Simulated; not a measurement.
# B6K2H6, a composed functional: a self-consistent calculation at fixed positions

Program: an electronic-structure code (development build), plane waves with its own PAW datasets. The cell is disordered. It was generated, and needn't be a real material.

## Input

Lengths are in Å, energies in eV and positions fractional. Keys for the starting density, mixing and convergence are left out.

```yaml
crystal:
  lattice:
    - [5.176708, 0.46351, -0.58804]
    - [-0.477468, 5.770968, 0.466833]
    - [-0.650347, -0.335101, 6.472674]
  atoms:
    - { symbol: B, position: [0.021418, 0.259985, 0.438229] }
    - { symbol: B, position: [0.786943, 0.480229, 0.568857] }
    - { symbol: B, position: [0.5345, 0.055345, 0.574397] }
    - { symbol: B, position: [0.51411, 0.688774, 0.671566] }
    - { symbol: B, position: [0.872327, 0.047915, 0.179584] }
    - { symbol: B, position: [0.774364, 0.309045, 0.870118] }
    - { symbol: K, position: [0.406983, 0.359875, 0.16732] }
    - { symbol: K, position: [0.062051, 0.871499, 0.8163] }
    - { symbol: H, position: [0.222824, 0.510334, 0.631872] }
    - { symbol: H, position: [0.236705, 0.270793, 0.691165] }
    - { symbol: H, position: [0.611406, 0.778947, 0.139746] }
    - { symbol: H, position: [0.321674, 0.863323, 0.332518] }
    - { symbol: H, position: [0.691935, 0.707772, 0.360874] }
    - { symbol: H, position: [0.462544, 0.158608, 0.816628] }
kpoints:
  mp_grid: { grid: [4, 3, 3], shift: [0.5, 0.5, 0.0] }
magnetization:
  spin_polarized: false
scf:
  occupations: { method: fermi_dirac }
  lower_state_search: "off"
hamiltonian:
  pseudopotentials: { kind: paw }
  xc: { exchange: r2scan, correlation: pbe }
basis:
  ecutwfc: 500
```

## Result

- Free energy: -4099.5534 eV per cell, -292.8252 eV per atom (its zero depends on the PAW datasets)
- Energy extrapolated to zero smearing: -4099.4942 eV per cell
- Valence electrons: 42
- k-points at the start of the run: 18
- Spin: not polarised

Electrons near each atom are the smooth valence density's integral over a sphere (radii in Å: B 1.15, K 1.40, H 0.66). The spheres may overlap, only waves up to 11 Å⁻¹ are summed, and the values aren't ionic charges.

| Atom | Electrons |
|---|---|
| B 1 | 2.21 |
| B 2 | 2.29 |
| B 3 | 2.07 |
| B 4 | 2.19 |
| B 5 | 2.06 |
| B 6 | 2.13 |
| K 7 | 7.87 |
| K 8 | 7.89 |
| H 9 | 0.54 |
| H 10 | 0.55 |
| H 11 | 0.51 |
| H 12 | 0.49 |
| H 13 | 0.49 |
| H 14 | 0.58 |

Long-wave Fourier components of the smooth valence density, as its integral over the cell times exp(-iG·r), in electrons:

| h k l | d, Å | Re | Im |
|---|---|---|---|
| 0 0 1 | 6.357 | 0.65 | 3.42 |
| 0 1 0 | 5.805 | 0.65 | -3.65 |
| 1 0 0 | 5.108 | -1.10 | -1.50 |
| 1 0 -1 | 4.480 | 1.00 | -8.30 |
| 0 1 1 | 4.369 | -5.32 | 3.55 |
| 0 1 -1 | 4.209 | 8.04 | -4.75 |
| 1 1 0 | 3.846 | 5.52 | 3.73 |
| 1 -1 0 | 3.824 | 6.32 | -4.10 |
| 1 0 1 | 3.620 | 0.10 | 4.54 |
| 1 -1 -1 | 3.584 | -0.98 | 1.39 |
| 1 1 -1 | 3.511 | 2.49 | 3.09 |
| 0 0 2 | 3.179 | -6.95 | -2.61 |
| 1 1 1 | 3.107 | 6.86 | 8.64 |
| 1 -1 1 | 3.037 | 8.10 | -7.16 |

This state isn't known to be the ground state.
